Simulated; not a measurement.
# Bi4I4S4, a composed functional: a self-consistent calculation at fixed positions

Program: an electronic-structure code (development build), plane waves with its own PAW datasets. The cell is strained, with displaced atoms. It was generated, and needn't be a real material.

## Input

Lengths are in Å, energies in eV and positions fractional. Keys for the starting density, mixing and convergence are left out.

```yaml
crystal:
  lattice:
    - [8.463307, 0.039978, -0.01685]
    - [0.047964, 10.078186, -0.041233]
    - [-0.008246, -0.016818, 4.155013]
  atoms:
    - { symbol: Bi, position: [0.129518, 0.140099, 0.25851] }
    - { symbol: Bi, position: [0.855593, 0.883565, 0.772048] }
    - { symbol: Bi, position: [0.631142, 0.384226, 0.20247] }
    - { symbol: Bi, position: [0.371281, 0.639415, 0.739665] }
    - { symbol: I, position: [0.467869, 0.829846, 0.237491] }
    - { symbol: I, position: [0.506757, 0.185126, 0.727567] }
    - { symbol: I, position: [0.992148, 0.676789, 0.223705] }
    - { symbol: I, position: [0.024716, 0.3236, 0.785951] }
    - { symbol: S, position: [0.811541, 0.045514, 0.257169] }
    - { symbol: S, position: [0.185576, 0.971815, 0.708531] }
    - { symbol: S, position: [0.329871, 0.465736, 0.236486] }
    - { symbol: S, position: [0.668026, 0.553176, 0.741711] }
kpoints:
  mp_grid: { grid: [2, 2, 4], shift: [0.0, 0.5, 0.0] }
magnetization:
  spin_polarized: false
scf:
  occupations: { method: fermi_dirac, width: 0.0186 }
  lower_state_search: "off"
hamiltonian:
  pseudopotentials: { kind: paw }
  xc: { exchange: slater, correlation: lyp }
basis:
  ecutwfc: 420
```

## Result

- Free energy: -80470.2225 eV per cell, -6705.8519 eV per atom (its zero depends on the PAW datasets)
- Energy extrapolated to zero smearing: -80470.2225 eV per cell
- Valence electrons: 152
- k-points at the start of the run: 8
- Spin: not polarised

Electrons near each atom are the smooth valence density's integral over a sphere (radii in Å: Bi 1.40, I 1.40, S 1.32). The spheres may overlap, only waves up to 11 Å⁻¹ are summed, and the values aren't ionic charges.

| Atom | Electrons |
|---|---|
| Bi 1 | 12.73 |
| Bi 2 | 12.66 |
| Bi 3 | 12.71 |
| Bi 4 | 12.73 |
| I 5 | 15.09 |
| I 6 | 15.06 |
| I 7 | 15.05 |
| I 8 | 15.11 |
| S 9 | 5.18 |
| S 10 | 5.16 |
| S 11 | 5.19 |
| S 12 | 5.22 |

Long-wave Fourier components of the smooth valence density, as its integral over the cell times exp(-iG·r), in electrons:

| h k l | d, Å | Re | Im |
|---|---|---|---|
| 0 1 0 | 10.078 | -0.17 | -0.58 |
| 1 0 0 | 8.463 | -1.85 | -3.21 |
| 1 1 0 | 6.511 | 5.36 | -1.81 |
| 1 -1 0 | 6.451 | 5.94 | 1.95 |
| 0 2 0 | 5.039 | -19.7 | 0.07 |
| 1 2 0 | 4.348 | -19.8 | 3.80 |
| 1 -2 0 | 4.312 | 18.5 | 7.41 |
| 2 0 0 | 4.231 | 35.2 | 0.84 |
| 0 0 1 | 4.155 | 6.31 | 0.00 |
| 2 1 0 | 3.915 | -37.7 | 2.89 |
| 2 -1 0 | 3.888 | 31.7 | 6.34 |
| 0 1 -1 | 3.852 | -16.3 | -0.36 |
| 0 1 1 | 3.830 | 7.21 | 1.18 |
| 1 0 -1 | 3.735 | 4.83 | 5.11 |

This state isn't known to be the ground state.
